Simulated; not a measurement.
# C6Sc2Na6, PBE: a self-consistent calculation at fixed positions

Program: an electronic-structure code (development build), plane waves with its own PAW datasets. The cell is a known structure type with other elements put in, then strained and with its atoms displaced. It was generated, and needn't be a real material.

## Input

Lengths are in Å, energies in eV and positions fractional. Keys for the starting density, mixing and convergence are left out.

```yaml
crystal:
  lattice:
    - [3.62599, 0.021639, -0.026289]
    - [-1.794255, 3.174899, -0.075099]
    - [-0.131455, -0.509503, 18.003754]
  atoms:
    - { symbol: C, position: [0.335998, 0.670497, 0.251034] }
    - { symbol: C, position: [0.680303, 0.361744, 0.746188] }
    - { symbol: C, position: [0.335428, 0.666999, 0.589828] }
    - { symbol: C, position: [0.672371, 0.325123, 0.086851] }
    - { symbol: C, position: [0.325155, 0.676006, 0.913689] }
    - { symbol: C, position: [0.674168, 0.317148, 0.415416] }
    - { symbol: Sc, position: [0.015795, 0.028501, 0.002841] }
    - { symbol: Sc, position: [0.012954, 0.013767, 0.500458] }
    - { symbol: Na, position: [0.32366, 0.652639, 0.128969] }
    - { symbol: Na, position: [0.692768, 0.349156, 0.627853] }
    - { symbol: Na, position: [0.326875, 0.669031, 0.368526] }
    - { symbol: Na, position: [0.635815, 0.310684, 0.871189] }
    - { symbol: Na, position: [0.334047, 0.671767, 0.75056] }
    - { symbol: Na, position: [0.676457, 0.333126, 0.246758] }
kpoints:
  mp_grid: { grid: [6, 6, 1], shift: [0.0, 0.0, 0.0] }
magnetization:
  spin_polarized: false
scf:
  occupations: { method: fermi_dirac }
  lower_state_search: "off"
hamiltonian:
  pseudopotentials: { kind: paw }
  xc: pbe
basis:
  ecutwfc: 420
```

## Result

- Free energy: -14669.7017 eV per cell, -1047.8358 eV per atom (its zero depends on the PAW datasets)
- Energy extrapolated to zero smearing: -14669.4136 eV per cell
- Valence electrons: 100
- k-points at the start of the run: 20
- Spin: not polarised

Electrons near each atom are the smooth valence density's integral over a sphere (radii in Å: C 1.06, Sc 1.40, Na 1.40). The spheres may overlap, only waves up to 11 Å⁻¹ are summed, and the values aren't ionic charges.

| Atom | Electrons |
|---|---|
| C 1 | 3.36 |
| C 2 | 3.34 |
| C 3 | 3.36 |
| C 4 | 3.39 |
| C 5 | 3.35 |
| C 6 | 3.36 |
| Sc 7 | 9.41 |
| Sc 8 | 9.39 |
| Na 9 | 8.88 |
| Na 10 | 8.93 |
| Na 11 | 8.86 |
| Na 12 | 8.81 |
| Na 13 | 8.88 |
| Na 14 | 8.87 |

Long-wave Fourier components of the smooth valence density, as its integral over the cell times exp(-iG·r), in electrons:

| h k l | d, Å | Re | Im |
|---|---|---|---|
| 0 0 1 | 17.981 | 0.17 | -0.21 |
| 0 0 2 | 8.991 | 0.70 | -1.00 |
| 0 0 3 | 5.994 | -0.02 | -0.01 |
| 0 0 4 | 4.495 | 0.14 | -0.33 |
| 0 0 5 | 3.596 | 0.12 | -0.44 |
| 0 1 0 | 3.182 | -14.7 | -1.83 |
| 1 0 0 | 3.166 | -13.5 | -1.43 |
| 0 1 -1 | 3.164 | -4.07 | -1.37 |
| 1 0 -1 | 3.139 | 3.68 | -0.38 |
| 1 -1 0 | 3.135 | -16.0 | 0.72 |
| 0 1 1 | 3.103 | 4.96 | -1.10 |
| 1 -1 1 | 3.096 | 6.26 | 0.81 |
| 1 0 1 | 3.096 | -6.35 | -1.92 |
| 1 -1 -1 | 3.080 | -5.11 | -0.32 |

This state isn't known to be the ground state.
